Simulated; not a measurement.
# LuBi2O4Br, r2SCAN: a self-consistent calculation at fixed positions

Program: an electronic-structure code (development build), plane waves with its own PAW datasets. The cell is disordered. It was generated, and needn't be a real material.

## Input

Lengths are in Å, energies in eV and positions fractional. Keys for the starting density, mixing and convergence are left out.

```yaml
crystal:
  lattice:
    - [4.790091, 0.038377, 0.418294]
    - [-0.288495, 5.63902, -0.127541]
    - [0.101478, -0.384327, 5.546426]
  atoms:
    - { symbol: Lu, position: [0.615306, 0.298651, 0.759848] }
    - { symbol: Bi, position: [0.909591, 0.074792, 0.226644] }
    - { symbol: Bi, position: [0.093597, 0.571148, 0.095527] }
    - { symbol: O, position: [0.117453, 0.068105, 0.634859] }
    - { symbol: O, position: [0.419953, 0.99573, 0.114007] }
    - { symbol: O, position: [0.322619, 0.849427, 0.798853] }
    - { symbol: O, position: [0.865216, 0.800974, 0.728513] }
    - { symbol: Br, position: [0.56373, 0.671694, 0.377175] }
kpoints:
  mp_grid: { grid: [4, 3, 3], shift: [0.0, 0.0, 0.0] }
magnetization:
  spin_polarized: false
scf:
  occupations: { method: gaussian, width: 0.0598 }
  lower_state_search: "off"
hamiltonian:
  pseudopotentials: { kind: paw }
  xc: r2scan
basis:
  ecutwfc: 500
```

## Result

- Free energy: -44620.4148 eV per cell, -5577.5518 eV per atom (its zero depends on the PAW datasets)
- Energy extrapolated to zero smearing: -44620.4102 eV per cell
- Valence electrons: 86
- k-points at the start of the run: 19
- Spin: not polarised

Electrons near each atom are the smooth valence density's integral over a sphere (radii in Å: Lu 1.40, Bi 1.40, O 0.95, Br 1.40). The spheres may overlap, only waves up to 11 Å⁻¹ are summed, and the values aren't ionic charges.

| Atom | Electrons |
|---|---|
| Lu 1 | 22.50 |
| Bi 2 | 12.70 |
| Bi 3 | 12.76 |
| O 4 | 5.37 |
| O 5 | 5.45 |
| O 6 | 5.32 |
| O 7 | 5.33 |
| Br 8 | 6.09 |

Long-wave Fourier components of the smooth valence density, as its integral over the cell times exp(-iG·r), in electrons:

| h k l | d, Å | Re | Im |
|---|---|---|---|
| 0 1 0 | 5.620 | 6.39 | -8.52 |
| 0 0 1 | 5.509 | 10.6 | 10.5 |
| 1 0 0 | 4.779 | -0.79 | 8.53 |
| 0 1 -1 | 4.120 | -16.0 | 4.93 |
| 1 0 1 | 3.805 | -5.30 | -22.9 |
| 0 1 1 | 3.771 | 8.23 | -2.38 |
| 1 -1 0 | 3.706 | -9.22 | -11.9 |
| 1 1 0 | 3.579 | 18.2 | 7.74 |
| 1 0 -1 | 3.442 | 10.0 | 11.6 |
| 1 -1 1 | 3.290 | 11.2 | -3.66 |
| 1 1 1 | 3.028 | -9.40 | 20.2 |
| 1 1 -1 | 2.975 | 0.10 | -4.81 |
| 1 -1 -1 | 2.897 | -40.2 | 1.43 |
| 0 2 0 | 2.810 | -3.86 | -0.77 |

This state isn't known to be the ground state.
